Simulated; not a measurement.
# Rh6B2Lu2, r2SCAN: a self-consistent calculation at fixed positions

Program: an electronic-structure code (development build), plane waves with its own PAW datasets. The cell is strained, with displaced atoms. It was generated, and needn't be a real material.

## Input

Lengths are in Å, energies in eV and positions fractional. Keys for the starting density, mixing and convergence are left out.

```yaml
crystal:
  lattice:
    - [4.130583, -0.283514, -4.144726]
    - [-0.135939, 4.144367, 0.147575]
    - [4.04816, 0.011637, 4.062303]
  atoms:
    - { symbol: Rh, position: [0.238216, 0.47828, 0.743836] }
    - { symbol: Rh, position: [0.740963, 0.465428, 0.254709] }
    - { symbol: Rh, position: [0.955125, 0.005538, 0.520331] }
    - { symbol: Rh, position: [0.506419, 0.949345, 0.021919] }
    - { symbol: Rh, position: [0.281716, 0.483283, 0.218032] }
    - { symbol: Rh, position: [0.714061, 0.526088, 0.717542] }
    - { symbol: B, position: [0.981478, 0.49451, 0.463373] }
    - { symbol: B, position: [0.522023, 0.453011, 0.988211] }
    - { symbol: Lu, position: [0.008519, 0.963778, 0.998981] }
    - { symbol: Lu, position: [0.533343, 0.993446, 0.53149] }
kpoints:
  mp_grid: { grid: [3, 4, 3], shift: [0.5, 0.5, 0.0] }
magnetization:
  spin_polarized: false
scf:
  occupations: { method: cold, width: 0.0187 }
  lower_state_search: "off"
hamiltonian:
  pseudopotentials: { kind: paw }
  xc: r2scan
basis:
  ecutwfc: 500
```

## Result

- Free energy: -68297.6119 eV per cell, -6829.7612 eV per atom (its zero depends on the PAW datasets)
- Energy extrapolated to zero smearing: -68297.6121 eV per cell
- Valence electrons: 158
- k-points at the start of the run: 18
- Spin: not polarised

Electrons near each atom are the smooth valence density's integral over a sphere (radii in Å: Rh 1.40, B 1.15, Lu 1.40). The spheres may overlap, only waves up to 11 Å⁻¹ are summed, and the values aren't ionic charges.

| Atom | Electrons |
|---|---|
| Rh 1 | 16.48 |
| Rh 2 | 16.93 |
| Rh 3 | 16.71 |
| Rh 4 | 16.67 |
| Rh 5 | 16.65 |
| Rh 6 | 16.90 |
| B 7 | 3.55 |
| B 8 | 3.83 |
| Lu 9 | 22.99 |
| Lu 10 | 23.33 |

Long-wave Fourier components of the smooth valence density, as its integral over the cell times exp(-iG·r), in electrons:

| h k l | d, Å | Re | Im |
|---|---|---|---|
| 1 0 0 | 5.831 | -6.20 | 8.73 |
| 0 0 1 | 5.735 | -0.63 | 3.99 |
| 0 1 0 | 4.130 | 9.35 | 4.50 |
| 1 0 -1 | 4.095 | 9.97 | -13.8 |
| 1 0 1 | 4.082 | 9.75 | -12.8 |
| 1 -1 0 | 3.535 | 6.92 | 7.17 |
| 0 1 1 | 3.357 | -3.57 | 10.4 |
| 0 1 -1 | 3.345 | 3.67 | 2.64 |
| 1 1 0 | 3.226 | 2.52 | 5.96 |
| 1 -1 -1 | 3.016 | 17.4 | -8.27 |
| 1 -1 1 | 3.002 | 12.9 | -1.94 |
| 2 0 0 | 2.916 | 14.2 | -7.26 |
| 0 0 2 | 2.868 | 14.9 | -19.2 |
| 1 1 1 | 2.813 | 14.1 | -6.05 |

This state isn't known to be the ground state.
